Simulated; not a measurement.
# Se8Ru4, r2SCAN: a self-consistent calculation at fixed positions

Program: an electronic-structure code (development build), plane waves with its own PAW datasets. The cell is a slab in vacuum. It was generated, and needn't be a real material.

## Input

Lengths are in Å, energies in eV and positions fractional. Keys for the starting density, mixing and convergence are left out.

```yaml
crystal:
  lattice:
    - [7.515301, 0.0, 0.0]
    - [0.437557, -8.63951, 0.0]
    - [0.0, 0.0, 13.474281]
  atoms:
    - { symbol: Se, position: [0.138854, 0.495051, 0.154059] }
    - { symbol: Se, position: [0.398385, 0.813712, 0.205719] }
    - { symbol: Se, position: [0.890346, 0.822704, 0.21325] }
    - { symbol: Se, position: [0.636646, 0.498872, 0.158807] }
    - { symbol: Se, position: [0.411631, 0.193243, 0.219282] }
    - { symbol: Se, position: [0.116005, 0.080444, 0.097862] }
    - { symbol: Se, position: [0.622291, 0.118908, 0.150287] }
    - { symbol: Se, position: [0.894073, 0.024472, 0.021703] }
    - { symbol: Ru, position: [0.129384, 0.772221, 0.060789] }
    - { symbol: Ru, position: [0.37523, 0.312708, 0.048294] }
    - { symbol: Ru, position: [0.877106, 0.333102, 0.063679] }
    - { symbol: Ru, position: [0.640595, 0.789221, 0.072857] }
kpoints:
  mp_grid: { grid: [3, 2, 1], shift: [0.5, 0.0, 0.0] }
magnetization:
  spin_polarized: false
scf:
  occupations: { method: fermi_dirac, width: 0.0204 }
  lower_state_search: "off"
hamiltonian:
  pseudopotentials: { kind: paw }
  xc: r2scan
basis:
  ecutwfc: 500
```

## Result

- Free energy: -67372.2887 eV per cell, -5614.3574 eV per atom (its zero depends on the PAW datasets)
- Energy extrapolated to zero smearing: -67372.2785 eV per cell
- Valence electrons: 192
- k-points at the start of the run: 4
- Spin: not polarised

Electrons near each atom are the smooth valence density's integral over a sphere (radii in Å: Se 1.40, Ru 1.40). The spheres may overlap, only waves up to 11 Å⁻¹ are summed, and the values aren't ionic charges.

| Atom | Electrons |
|---|---|
| Se 1 | 14.76 |
| Se 2 | 14.79 |
| Se 3 | 14.76 |
| Se 4 | 14.76 |
| Se 5 | 15.60 |
| Se 6 | 15.32 |
| Se 7 | 15.58 |
| Se 8 | 15.41 |
| Ru 9 | 14.69 |
| Ru 10 | 14.72 |
| Ru 11 | 14.71 |
| Ru 12 | 14.71 |

Long-wave Fourier components of the smooth valence density, as its integral over the cell times exp(-iG·r), in electrons:

| h k l | d, Å | Re | Im |
|---|---|---|---|
| 0 0 1 | 13.474 | 123 | -119 |
| 0 1 0 | 8.639 | 19.3 | -4.54 |
| 1 0 0 | 7.506 | -0.09 | 2.86 |
| 0 1 1 | 7.273 | 14.3 | -16.9 |
| 0 1 -1 | 7.273 | 9.92 | -0.37 |
| 0 0 2 | 6.737 | 4.58 | -118 |
| 1 0 1 | 6.557 | 10.9 | 17.4 |
| 1 0 -1 | 6.557 | 13.1 | -8.06 |
| 1 1 0 | 5.814 | 2.07 | 17.7 |
| 1 -1 0 | 5.529 | 12.2 | -5.79 |
| 1 1 1 | 5.338 | 22.4 | 15.7 |
| 1 1 -1 | 5.338 | -1.33 | -1.23 |
| 0 1 2 | 5.313 | -0.09 | -14.7 |
| 0 1 -2 | 5.313 | 9.41 | -9.39 |

This state isn't known to be the ground state.
